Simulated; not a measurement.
# SnTl3, PBE: a self-consistent calculation at fixed positions

Program: an electronic-structure code (development build), plane waves with its own PAW datasets. The cell is a known structure type with other elements put in, at an estimated volume. It was generated, and needn't be a real material.

## Input

Lengths are in Å, energies in eV and positions fractional. Keys for the starting density, mixing and convergence are left out.

```yaml
crystal:
  lattice:
    - [4.965853, 0.0, 0.0]
    - [0.0, 4.965853, 0.0]
    - [0.0, 0.0, 4.965853]
  atoms:
    - { symbol: Sn, position: [0.0, 0.0, 0.0] }
    - { symbol: Tl, position: [0.0, 0.5, 0.5] }
    - { symbol: Tl, position: [0.5, 0.0, 0.5] }
    - { symbol: Tl, position: [0.5, 0.5, 0.0] }
kpoints:
  mp_grid: { grid: [4, 4, 4], shift: [0.0, 0.0, 0.0] }
magnetization:
  spin_polarized: false
scf:
  occupations: { method: fermi_dirac }
  lower_state_search: "off"
hamiltonian:
  pseudopotentials: { kind: paw }
  xc: pbe
basis:
  ecutwfc: 420
```

## Result

- Free energy: -40356.3363 eV per cell, -10089.0841 eV per atom (its zero depends on the PAW datasets)
- Energy extrapolated to zero smearing: -40356.2703 eV per cell
- Valence electrons: 53
- k-points at the start of the run: 10
- Spin: not polarised

Electrons near each atom are the smooth valence density's integral over a sphere (radii in Å: Sn 1.40, Tl 1.40). The spheres may overlap, only waves up to 11 Å⁻¹ are summed, and the values aren't ionic charges.

| Atom | Electrons |
|---|---|
| Sn 1 | 12.07 |
| Tl 2 | 11.22 |
| Tl 3 | 11.22 |
| Tl 4 | 11.22 |

Long-wave Fourier components of the smooth valence density, as its integral over the cell times exp(-iG·r), in electrons:

| h k l | d, Å | Re | Im |
|---|---|---|---|
| 0 0 1 | 4.966 | 1.12 | 0.00 |
| 0 1 0 | 4.966 | 1.12 | 0.00 |
| 1 0 0 | 4.966 | 1.12 | 0.00 |
| 0 1 1 | 3.511 | 1.13 | 0.00 |
| 0 1 -1 | 3.511 | 1.13 | 0.00 |
| 1 0 1 | 3.511 | 1.13 | 0.00 |
| 1 0 -1 | 3.511 | 1.13 | 0.00 |
| 1 1 0 | 3.511 | 1.13 | 0.00 |
| 1 -1 0 | 3.511 | 1.13 | 0.00 |
| 1 1 1 | 2.867 | 27.4 | 0.00 |
| 1 1 -1 | 2.867 | 27.4 | 0.00 |
| 1 -1 1 | 2.867 | 27.4 | 0.00 |
| 1 -1 -1 | 2.867 | 27.4 | 0.00 |
| 0 0 2 | 2.483 | 23.1 | 0.00 |

This state isn't known to be the ground state.
